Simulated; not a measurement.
# CuOCa2Br2, a composed functional: a self-consistent calculation at fixed positions

Program: an electronic-structure code (development build), plane waves with its own PAW datasets. The cell is a crystal's, with a point defect. It was generated, and needn't be a real material.

## Input

Lengths are in Å, energies in eV and positions fractional. Keys for the starting density, mixing and convergence are left out.

```yaml
crystal:
  lattice:
    - [0.011109, 3.850908, -0.007891]
    - [3.878853, 0.011109, 0.008354]
    - [1.926371, 1.948587, -8.601899]
  atoms:
    - { symbol: Cu, position: [0.001795, 0.961523, 0.015835] }
    - { symbol: O, position: [0.979551, 0.497772, 0.994707] }
    - { symbol: Ca, position: [0.392157, 0.428513, 0.186477] }
    - { symbol: Ca, position: [0.606141, 0.550746, 0.818289] }
    - { symbol: Br, position: [0.145096, 0.165674, 0.663548] }
    - { symbol: Br, position: [0.819056, 0.841804, 0.321782] }
kpoints:
  mp_grid: { grid: [5, 5, 2], shift: [0.0, 0.0, 0.0] }
magnetization:
  spin_polarized: false
scf:
  occupations: { method: fermi_dirac }
  lower_state_search: "off"
hamiltonian:
  pseudopotentials: { kind: paw }
  xc:
    exchange: { pbe: { weight: 1.0, kappa: 0.478, mu: 0.1293 } }
    correlation: { pbe: { weight: 1.0, beta: 0.0879 } }
total_charge: -1
basis:
  ecutwfc: 420
```

## Result

- Free energy: -16160.0720 eV per cell, -2693.3453 eV per atom (its zero depends on the PAW datasets)
- Energy extrapolated to zero smearing: -16160.0372 eV per cell
- Valence electrons: 60
- k-points at the start of the run: 26
- Spin: not polarised

Electrons near each atom are the smooth valence density's integral over a sphere (radii in Å: Cu 1.40, O 0.95, Ca 1.40, Br 1.40). The spheres may overlap, only waves up to 11 Å⁻¹ are summed, and the values aren't ionic charges.

| Atom | Electrons |
|---|---|
| Cu 1 | 18.96 |
| O 2 | 5.66 |
| Ca 3 | 8.62 |
| Ca 4 | 8.60 |
| Br 5 | 6.16 |
| Br 6 | 6.20 |

Long-wave Fourier components of the smooth valence density, as its integral over the cell times exp(-iG·r), in electrons:

| h k l | d, Å | Re | Im |
|---|---|---|---|
| 0 0 1 | 8.602 | 25.5 | -2.01 |
| 0 0 2 | 4.301 | 7.00 | -3.09 |
| 0 1 0 | 3.787 | 2.52 | 2.83 |
| 0 1 1 | 3.780 | 5.42 | 1.66 |
| 1 0 1 | 3.761 | 12.7 | -0.18 |
| 1 0 0 | 3.755 | 14.4 | 0.83 |
| 0 1 -1 | 3.219 | 2.72 | 5.55 |
| 0 1 2 | 3.206 | 8.13 | -0.02 |
| 1 0 2 | 3.203 | 13.5 | -3.56 |
| 1 0 -1 | 3.191 | 16.0 | 1.34 |
| 0 0 3 | 2.867 | 12.7 | -2.58 |
| 1 1 1 | 2.741 | 24.5 | 2.25 |
| 1 -1 0 | 2.725 | 23.6 | -3.95 |
| 1 1 0 | 2.611 | 12.1 | 2.66 |

This state isn't known to be the ground state.
